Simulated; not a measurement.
# Pd2LaGa3, PBE: a self-consistent calculation at fixed positions

Program: an electronic-structure code (development build), plane waves with its own PAW datasets. The cell is a known structure type with other elements put in, at an estimated volume. It was generated, and needn't be a real material.

## Input

Lengths are in Å, energies in eV and positions fractional. Keys for the starting density, mixing and convergence are left out.

```yaml
crystal:
  lattice:
    - [5.365952, 0.0, 0.0]
    - [-2.682976, 4.647054, 0.0]
    - [0.0, 0.0, 4.22972]
  atoms:
    - { symbol: Pd, position: [0.3333, 0.6667, 0.0] }
    - { symbol: Pd, position: [0.6666, 0.3333, 0.0] }
    - { symbol: La, position: [0.0, 0.0, 0.0] }
    - { symbol: Ga, position: [0.5, 0.0, 0.5] }
    - { symbol: Ga, position: [0.5, 0.5, 0.5] }
    - { symbol: Ga, position: [0.0, 0.5, 0.5] }
kpoints:
  mp_grid: { grid: [4, 4, 4], shift: [0.0, 0.0, 0.5] }
magnetization:
  spin_polarized: false
scf:
  occupations: { method: fermi_dirac }
  lower_state_search: "off"
hamiltonian:
  pseudopotentials: { kind: paw }
  xc: pbe
basis:
  ecutwfc: 420
```

## Result

- Free energy: -31549.2408 eV per cell, -5258.2068 eV per atom (its zero depends on the PAW datasets)
- Energy extrapolated to zero smearing: -31549.1874 eV per cell
- Valence electrons: 86
- k-points at the start of the run: 14
- Spin: not polarised

Electrons near each atom are the smooth valence density's integral over a sphere (radii in Å: Pd 1.40, La 1.40, Ga 1.40). The spheres may overlap, only waves up to 11 Å⁻¹ are summed, and the values aren't ionic charges.

| Atom | Electrons |
|---|---|
| Pd 1 | 17.51 |
| Pd 2 | 17.51 |
| La 3 | 8.17 |
| Ga 4 | 12.29 |
| Ga 5 | 12.29 |
| Ga 6 | 12.29 |

Long-wave Fourier components of the smooth valence density, as its integral over the cell times exp(-iG·r), in electrons:

| h k l | d, Å | Re | Im |
|---|---|---|---|
| 0 1 0 | 4.647 | -18.9 | 0.00 |
| 1 0 0 | 4.647 | -18.9 | 0.00 |
| 1 -1 0 | 4.647 | -18.9 | 0.00 |
| 0 0 1 | 4.230 | 3.23 | 0.00 |
| 0 1 1 | 3.128 | 1.51 | 0.00 |
| 0 1 -1 | 3.128 | 1.51 | 0.00 |
| 1 0 1 | 3.128 | 1.50 | 0.00 |
| 1 0 -1 | 3.128 | 1.50 | 0.00 |
| 1 -1 1 | 3.128 | 1.50 | 0.00 |
| 1 -1 -1 | 3.128 | 1.50 | 0.00 |
| 1 1 0 | 2.683 | 15.7 | 0.01 |
| 1 -2 0 | 2.683 | 15.7 | 0.01 |
| 2 -1 0 | 2.683 | 15.7 | 0.01 |
| 0 2 0 | 2.324 | 16.4 | 0.00 |

This state isn't known to be the ground state.
